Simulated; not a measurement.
# Se3RbCa, PBE: a self-consistent calculation at fixed positions

Program: an electronic-structure code (development build), plane waves with its own PAW datasets. The cell is a known structure type with other elements put in, at an estimated volume. It was generated, and needn't be a real material.

## Input

Lengths are in Å, energies in eV and positions fractional. Keys for the starting density, mixing and convergence are left out.

```yaml
crystal:
  lattice:
    - [5.098634, 0.0, 0.0]
    - [0.0, 5.098634, 0.0]
    - [0.0, 0.0, 5.098634]
  atoms:
    - { symbol: Se, position: [0.0, 0.5, 0.5] }
    - { symbol: Se, position: [0.5, 0.0, 0.5] }
    - { symbol: Se, position: [0.5, 0.5, 0.0] }
    - { symbol: Rb, position: [0.0, 0.0, 0.0] }
    - { symbol: Ca, position: [0.5, 0.5, 0.5] }
kpoints:
  mp_grid: { grid: [4, 4, 4], shift: [0.0, 0.0, 0.0] }
magnetization:
  spin_polarized: false
scf:
  occupations: { method: fermi_dirac }
  lower_state_search: "off"
hamiltonian:
  pseudopotentials: { kind: paw }
  xc: pbe
basis:
  ecutwfc: 420
```

## Result

- Free energy: -21493.5724 eV per cell, -4298.7145 eV per atom (its zero depends on the PAW datasets)
- Energy extrapolated to zero smearing: -21493.4572 eV per cell
- Valence electrons: 67
- k-points at the start of the run: 10
- Spin: not polarised

Electrons near each atom are the smooth valence density's integral over a sphere (radii in Å: Se 1.40, Rb 1.40, Ca 1.40). The spheres may overlap, only waves up to 11 Å⁻¹ are summed, and the values aren't ionic charges.

| Atom | Electrons |
|---|---|
| Se 1 | 14.91 |
| Se 2 | 14.91 |
| Se 3 | 14.91 |
| Rb 4 | 7.45 |
| Ca 5 | 9.12 |

Long-wave Fourier components of the smooth valence density, as its integral over the cell times exp(-iG·r), in electrons:

| h k l | d, Å | Re | Im |
|---|---|---|---|
| 0 0 1 | 5.099 | -15.1 | 0.00 |
| 0 1 0 | 5.099 | -15.1 | 0.00 |
| 1 0 0 | 5.099 | -15.1 | 0.00 |
| 0 1 1 | 3.605 | -0.44 | 0.00 |
| 0 1 -1 | 3.605 | -0.44 | 0.00 |
| 1 0 1 | 3.605 | -0.44 | 0.00 |
| 1 0 -1 | 3.605 | -0.44 | 0.00 |
| 1 1 0 | 3.605 | -0.44 | 0.00 |
| 1 -1 0 | 3.605 | -0.44 | 0.00 |
| 1 1 1 | 2.944 | 30.7 | 0.00 |
| 1 1 -1 | 2.944 | 30.7 | 0.00 |
| 1 -1 1 | 2.944 | 30.7 | 0.00 |
| 1 -1 -1 | 2.944 | 30.7 | 0.00 |
| 0 0 2 | 2.549 | 37.1 | 0.00 |

This state isn't known to be the ground state.
